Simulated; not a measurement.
# Cu2O2Sn2, r2SCANh: a self-consistent calculation at fixed positions

Program: an electronic-structure code (development build), plane waves with its own PAW datasets. The cell is a known structure type with other elements put in, then strained and with its atoms displaced. It was generated, and needn't be a real material.

## Input

Lengths are in Å, energies in eV and positions fractional. Keys for the starting density, mixing and convergence are left out.

```yaml
crystal:
  lattice:
    - [1.988497, 3.437117, -0.000798]
    - [-2.066641, 3.482234, 0.053872]
    - [-0.091328, 0.05119, 6.695899]
  atoms:
    - { symbol: Cu, position: [0.309477, 0.340577, 0.710465], spin: 1.0 }
    - { symbol: Cu, position: [0.672383, 0.697818, 0.17489], spin: 1.0 }
    - { symbol: O, position: [0.123814, 0.948922, 0.976266], spin: 0.0 }
    - { symbol: O, position: [0.000345, 0.008731, 0.504765], spin: 0.0 }
    - { symbol: Sn, position: [0.336504, 0.356787, 0.29066], spin: 0.0 }
    - { symbol: Sn, position: [0.692916, 0.685579, 0.818178], spin: 0.0 }
kpoints:
  mp_grid: { grid: [3, 3, 2], shift: [0, 0, 0] }
magnetization:
  spin_polarized: true
scf:
  occupations: { method: cold, width: 0.0243 }
hamiltonian:
  pseudopotentials: { kind: paw }
  xc: r2scanh
total_charge: -2
basis:
  ecutwfc: 500
```

## Result

The hybrid ran on the mesh above. Its free energy and density were then corrected to a 5×5×3 mesh, by adding the change that an r2SCAN run showed between the two meshes.

- Free energy: -26444.1943 eV per cell, -4407.3657 eV per atom (its zero depends on the PAW datasets)
- Valence electrons: 80
- k-points at the start of the run: 10
- Spin: collinear
- Total spin moment of the cell: about 0.0 μB

Electrons near each atom are the smooth valence density's integral over a sphere (radii in Å: Cu 1.40, O 0.95, Sn 1.40). The spheres may overlap, only waves up to 11 Å⁻¹ are summed, and the values aren't ionic charges. The spin moments are the program's own, from other spheres that don't overlap.

| Atom | Electrons | Spin moment, μB |
|---|---|---|
| Cu 1 | 18.95 | 0.01 |
| Cu 2 | 19.11 | 0.01 |
| O 3 | 5.62 | 0.02 |
| O 4 | 5.54 | 0.04 |
| Sn 5 | 12.46 | 0.00 |
| Sn 6 | 12.67 | 0.01 |

Long-wave Fourier components of the smooth valence density, as its integral over the cell times exp(-iG·r), in electrons:

| h k l | d, Å | Re | Im |
|---|---|---|---|
| 0 0 1 | 6.694 | 5.64 | 1.73 |
| 0 1 0 | 3.531 | -13.2 | 4.11 |
| 1 0 0 | 3.464 | -12.3 | -3.33 |
| 1 1 0 | 3.459 | -20.2 | 1.06 |
| 0 0 2 | 3.347 | -26.7 | -7.51 |
| 0 1 1 | 3.164 | 10.5 | 15.4 |
| 1 0 -1 | 3.096 | -14.8 | 8.12 |
| 1 1 1 | 3.091 | -12.9 | -15.2 |
| 0 1 -1 | 3.084 | -11.7 | 16.5 |
| 1 0 1 | 3.057 | 8.26 | 14.1 |
| 1 1 -1 | 3.054 | 3.42 | -12.5 |
| 0 1 2 | 2.468 | 23.9 | 7.64 |
| 1 0 -2 | 2.426 | 16.3 | -2.18 |
| 1 1 2 | 2.423 | 22.5 | -1.07 |

This state isn't known to be the ground state.
